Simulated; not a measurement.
# Ti3S8P2, PBE: a self-consistent calculation at fixed positions

Program: an electronic-structure code (development build), plane waves with its own PAW datasets. The cell is a known structure type with other elements put in, then strained and with its atoms displaced. It was generated, and needn't be a real material.

## Input

Lengths are in Å, energies in eV and positions fractional. Keys for the starting density, mixing and convergence are left out.

```yaml
crystal:
  lattice:
    - [6.97163, -0.004786, -0.022408]
    - [-3.48996, 6.057201, 0.02763]
    - [-0.023729, 0.020085, 7.395451]
  atoms:
    - { symbol: Ti, position: [0.51106, 0.013374, 0.999621] }
    - { symbol: Ti, position: [0.978321, 0.503347, 0.998915] }
    - { symbol: Ti, position: [0.500872, 0.492869, 0.991427] }
    - { symbol: S, position: [0.187872, 0.830789, 0.178403] }
    - { symbol: S, position: [0.16052, 0.34218, 0.168066] }
    - { symbol: S, position: [0.646446, 0.821174, 0.163414] }
    - { symbol: S, position: [0.829364, 0.173925, 0.832758] }
    - { symbol: S, position: [0.34043, 0.159993, 0.820051] }
    - { symbol: S, position: [0.818658, 0.654273, 0.820113] }
    - { symbol: P, position: [0.325161, 0.64503, 0.292769] }
    - { symbol: P, position: [0.671229, 0.338492, 0.706695] }
    - { symbol: S, position: [0.33566, 0.661154, 0.589924] }
    - { symbol: S, position: [0.65358, 0.325517, 0.42273] }
kpoints:
  mp_grid: { grid: [3, 3, 3], shift: [0.0, 0.5, 0.5] }
magnetization:
  spin_polarized: false
scf:
  occupations: { method: fermi_dirac }
  lower_state_search: "off"
hamiltonian:
  pseudopotentials: { kind: paw }
  xc: pbe
basis:
  ecutwfc: 420
```

## Result

- Free energy: -16231.3002 eV per cell, -1248.5616 eV per atom (its zero depends on the PAW datasets)
- Energy extrapolated to zero smearing: -16231.1382 eV per cell
- Valence electrons: 94
- k-points at the start of the run: 14
- Spin: not polarised

Electrons near each atom are the smooth valence density's integral over a sphere (radii in Å: Ti 1.40, S 1.32, P 1.39). The spheres may overlap, only waves up to 11 Å⁻¹ are summed, and the values aren't ionic charges.

| Atom | Electrons |
|---|---|
| Ti 1 | 11.18 |
| Ti 2 | 11.09 |
| Ti 3 | 11.06 |
| S 4 | 5.52 |
| S 5 | 5.54 |
| S 6 | 5.52 |
| S 7 | 5.54 |
| S 8 | 5.50 |
| S 9 | 5.61 |
| P 10 | 5.16 |
| P 11 | 5.23 |
| S 12 | 5.17 |
| S 13 | 5.25 |

Long-wave Fourier components of the smooth valence density, as its integral over the cell times exp(-iG·r), in electrons:

| h k l | d, Å | Re | Im |
|---|---|---|---|
| 0 0 1 | 7.395 | 35.4 | 1.30 |
| 0 1 0 | 6.055 | -15.6 | -1.39 |
| 1 -1 0 | 6.045 | -15.2 | -1.73 |
| 1 0 0 | 6.038 | -16.0 | 1.81 |
| 1 -1 -1 | 4.700 | -12.9 | -1.87 |
| 0 1 1 | 4.697 | 4.86 | -1.20 |
| 1 0 -1 | 4.684 | 5.45 | 2.79 |
| 0 1 -1 | 4.672 | -11.4 | -0.29 |
| 1 0 1 | 4.671 | -12.4 | 1.76 |
| 1 -1 1 | 4.662 | 4.85 | -0.26 |
| 0 0 2 | 3.698 | 13.3 | 0.30 |
| 1 -2 0 | 3.495 | -3.87 | 0.07 |
| 1 1 0 | 3.491 | -3.69 | -0.24 |
| 2 -1 0 | 3.486 | -3.31 | -1.07 |

This state isn't known to be the ground state.
